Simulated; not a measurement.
# In2Sb4S7Br2, BLYP: a self-consistent calculation at fixed positions

Program: an electronic-structure code (development build), plane waves with its own PAW datasets. The cell is a crystal's, with a point defect. It was generated, and needn't be a real material.

## Input

Lengths are in Å, energies in eV and positions fractional. Keys for the starting density, mixing and convergence are left out.

```yaml
crystal:
  lattice:
    - [0.048702, 3.966601, 0.008111]
    - [9.939767, -1.856242, -0.20679]
    - [-4.129069, 1.906364, -10.369771]
  atoms:
    - { symbol: In, position: [0.362821, 0.124403, 0.436241] }
    - { symbol: In, position: [0.677022, 0.888371, 0.560813] }
    - { symbol: Sb, position: [0.026029, 0.3042, 0.2243] }
    - { symbol: Sb, position: [0.945008, 0.690715, 0.792637] }
    - { symbol: Sb, position: [0.724732, 0.303671, 0.891618] }
    - { symbol: Sb, position: [0.334121, 0.702771, 0.108318] }
    - { symbol: S, position: [0.203938, 0.06088, 0.647426] }
    - { symbol: S, position: [0.818936, 0.923088, 0.358081] }
    - { symbol: S, position: [0.295682, 0.515607, 0.875929] }
    - { symbol: S, position: [0.676081, 0.510652, 0.124029] }
    - { symbol: S, position: [0.104231, 0.156843, 0.965662] }
    - { symbol: S, position: [0.943777, 0.850584, 0.034837] }
    - { symbol: S, position: [0.439621, 0.121948, 0.208197] }
    - { symbol: Br, position: [0.872344, 0.318432, 0.517823] }
    - { symbol: Br, position: [0.127709, 0.664165, 0.469229] }
kpoints:
  mp_grid: { grid: [5, 2, 2], shift: [0.5, 0.0, 0.5] }
magnetization:
  spin_polarized: false
scf:
  occupations: { method: fermi_dirac }
  lower_state_search: "off"
hamiltonian:
  pseudopotentials: { kind: paw }
  xc: blyp
basis:
  ecutwfc: 420
```

## Result

- Free energy: -49171.9720 eV per cell, -3278.1315 eV per atom (its zero depends on the PAW datasets)
- Energy extrapolated to zero smearing: -49171.9166 eV per cell
- Valence electrons: 142
- k-points at the start of the run: 10
- Spin: not polarised

Electrons near each atom are the smooth valence density's integral over a sphere (radii in Å: In 1.40, Sb 1.40, S 1.32, Br 1.40). The spheres may overlap, only waves up to 11 Å⁻¹ are summed, and the values aren't ionic charges.

| Atom | Electrons |
|---|---|
| In 1 | 11.41 |
| In 2 | 11.42 |
| Sb 3 | 12.83 |
| Sb 4 | 12.82 |
| Sb 5 | 12.82 |
| Sb 6 | 12.86 |
| S 7 | 5.29 |
| S 8 | 5.33 |
| S 9 | 5.22 |
| S 10 | 5.23 |
| S 11 | 5.15 |
| S 12 | 5.19 |
| S 13 | 5.26 |
| Br 14 | 6.12 |
| Br 15 | 6.04 |

Long-wave Fourier components of the smooth valence density, as its integral over the cell times exp(-iG·r), in electrons:

| h k l | d, Å | Re | Im |
|---|---|---|---|
| 0 0 1 | 10.456 | 5.99 | -6.33 |
| 0 1 0 | 9.324 | 2.75 | -3.41 |
| 0 1 -1 | 8.633 | -14.5 | 5.27 |
| 0 1 1 | 5.989 | -34.4 | -2.01 |
| 0 1 -2 | 5.454 | -5.84 | 7.17 |
| 0 0 2 | 5.228 | 10.1 | 1.29 |
| 0 2 -1 | 4.957 | -15.2 | -4.09 |
| 0 2 0 | 4.662 | -28.4 | -5.61 |
| 0 2 -2 | 4.317 | -0.30 | 6.39 |
| 0 1 2 | 3.998 | 27.2 | -0.75 |
| 1 0 0 | 3.885 | 12.0 | 1.61 |
| 1 -1 1 | 3.845 | 13.2 | 1.06 |
| 0 2 1 | 3.790 | -13.2 | -0.02 |
| 1 0 1 | 3.777 | -9.99 | 4.27 |

This state isn't known to be the ground state.
